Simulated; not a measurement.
# La2Si4Al2, PBE: a self-consistent calculation at fixed positions

Program: an electronic-structure code (development build), plane waves with its own PAW datasets. The cell is strained, with displaced atoms. It was generated, and needn't be a real material.

## Input

Lengths are in Å, energies in eV and positions fractional. Keys for the starting density, mixing and convergence are left out.

```yaml
crystal:
  lattice:
    - [2.133682, 3.705325, -9.2e-05]
    - [-2.150577, 3.715079, -0.0031]
    - [0.008201, -0.005024, 11.713515]
  atoms:
    - { symbol: La, position: [0.994914, 0.007102, 0.184833] }
    - { symbol: La, position: [0.001153, 0.999104, 0.807956] }
    - { symbol: Si, position: [0.325699, 0.356926, 0.987246] }
    - { symbol: Si, position: [0.639179, 0.671444, 0.006647] }
    - { symbol: Si, position: [0.312762, 0.331547, 0.358026] }
    - { symbol: Si, position: [0.671134, 0.654803, 0.641733] }
    - { symbol: Al, position: [0.323015, 0.330377, 0.584141] }
    - { symbol: Al, position: [0.67716, 0.650572, 0.416554] }
kpoints:
  mp_grid: { grid: [5, 5, 2], shift: [0.5, 0.5, 0.0] }
magnetization:
  spin_polarized: false
scf:
  occupations: { method: fermi_dirac }
  lower_state_search: "off"
hamiltonian:
  pseudopotentials: { kind: paw }
  xc: pbe
basis:
  ecutwfc: 420
```

## Result

- Free energy: -16122.2852 eV per cell, -2015.2856 eV per atom (its zero depends on the PAW datasets)
- Energy extrapolated to zero smearing: -16122.2345 eV per cell
- Valence electrons: 44
- k-points at the start of the run: 26
- Spin: not polarised

Electrons near each atom are the smooth valence density's integral over a sphere (radii in Å: La 1.40, Si 1.40, Al 1.40). The spheres may overlap, only waves up to 11 Å⁻¹ are summed, and the values aren't ionic charges.

| Atom | Electrons |
|---|---|
| La 1 | 8.18 |
| La 2 | 8.20 |
| Si 3 | 3.35 |
| Si 4 | 3.35 |
| Si 5 | 3.38 |
| Si 6 | 3.40 |
| Al 7 | 2.04 |
| Al 8 | 2.04 |

Long-wave Fourier components of the smooth valence density, as the integral over the cell of the density times exp(-iG·r), in electrons:

| h k l | d, Å | Re | Im |
|---|---|---|---|
| 0 0 1 | 11.713 | 5.74 | 0.32 |
| 0 0 2 | 5.857 | -5.12 | -0.31 |
| 0 0 3 | 3.905 | -3.39 | -0.52 |
| 0 1 0 | 3.718 | 5.96 | -0.18 |
| 1 1 0 | 3.710 | 6.52 | -0.36 |
| 1 0 0 | 3.703 | 6.48 | -0.18 |
| 0 1 -1 | 3.545 | 5.51 | 0.19 |
| 0 1 1 | 3.542 | 2.44 | 0.17 |
| 1 1 -1 | 3.538 | 3.35 | -0.13 |
| 1 1 1 | 3.536 | 5.71 | 0.33 |
| 1 0 1 | 3.531 | 2.40 | -0.15 |
| 1 0 -1 | 3.530 | 4.77 | -0.07 |
| 0 1 -2 | 3.141 | -8.79 | 0.56 |
| 0 1 2 | 3.136 | -6.09 | -0.05 |

This state isn't known to be the ground state.
